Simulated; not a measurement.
# CdSm3N, a composed functional: a self-consistent calculation at fixed positions

Program: an electronic-structure code (development build), plane waves with its own PAW datasets. The cell is a known structure type with other elements put in, at an estimated volume. It was generated, and needn't be a real material.

## Input

Lengths are in Å, energies in eV and positions fractional. Keys for the starting density, mixing and convergence are left out.

```yaml
crystal:
  lattice:
    - [4.891738, 0.0, 0.0]
    - [0.0, 4.891738, 0.0]
    - [0.0, 0.0, 4.891738]
  atoms:
    - { symbol: Cd, position: [0.0, 0.0, 0.0] }
    - { symbol: Sm, position: [0.5, 0.5, 0.0] }
    - { symbol: Sm, position: [0.0, 0.5, 0.5] }
    - { symbol: Sm, position: [0.5, 0.0, 0.5] }
    - { symbol: "N", position: [0.5, 0.5, 0.5] }
kpoints:
  mp_grid: { grid: [4, 4, 4], shift: [0.0, 0.0, 0.0] }
magnetization:
  spin_polarized: false
scf:
  occupations: { method: fermi_dirac, width: 0.0682 }
  lower_state_search: "off"
hamiltonian:
  pseudopotentials: { kind: paw }
  xc:
    exchange: { pbe: { weight: 1.0, kappa: 1.044, mu: 0.1322 } }
    correlation: pbe
basis:
  ecutwfc: 420
```

## Result

- Free energy: -32987.9321 eV per cell, -6597.5864 eV per atom (its zero depends on the PAW datasets)
- Energy extrapolated to zero smearing: -32987.3057 eV per cell
- Valence electrons: 73
- k-points at the start of the run: 10
- Spin: not polarised

Electrons near each atom are the smooth valence density's integral over a sphere (radii in Å: Cd 1.40, Sm 1.40, N 1.02). The spheres may overlap, only waves up to 11 Å⁻¹ are summed, and the values aren't ionic charges.

| Atom | Electrons |
|---|---|
| Cd 1 | 18.77 |
| Sm 2 | 13.77 |
| Sm 3 | 13.77 |
| Sm 4 | 13.77 |
| N 5 | 4.79 |

Long-wave Fourier components of the smooth valence density, as its integral over the cell times exp(-iG·r), in electrons:

| h k l | d, Å | Re | Im |
|---|---|---|---|
| 0 0 1 | 4.892 | 0.37 | 0.00 |
| 0 1 0 | 4.892 | 0.37 | 0.00 |
| 1 0 0 | 4.892 | 0.37 | 0.00 |
| 0 1 1 | 3.459 | 8.72 | 0.00 |
| 0 1 -1 | 3.459 | 8.72 | 0.00 |
| 1 0 1 | 3.459 | 8.72 | 0.00 |
| 1 0 -1 | 3.459 | 8.72 | 0.00 |
| 1 1 0 | 3.459 | 8.72 | 0.00 |
| 1 -1 0 | 3.459 | 8.72 | 0.00 |
| 1 1 1 | 2.824 | 33.9 | 0.00 |
| 1 1 -1 | 2.824 | 33.9 | 0.00 |
| 1 -1 1 | 2.824 | 33.9 | 0.00 |
| 1 -1 -1 | 2.824 | 33.9 | 0.00 |
| 0 0 2 | 2.446 | 34.9 | 0.00 |

This state isn't known to be the ground state.
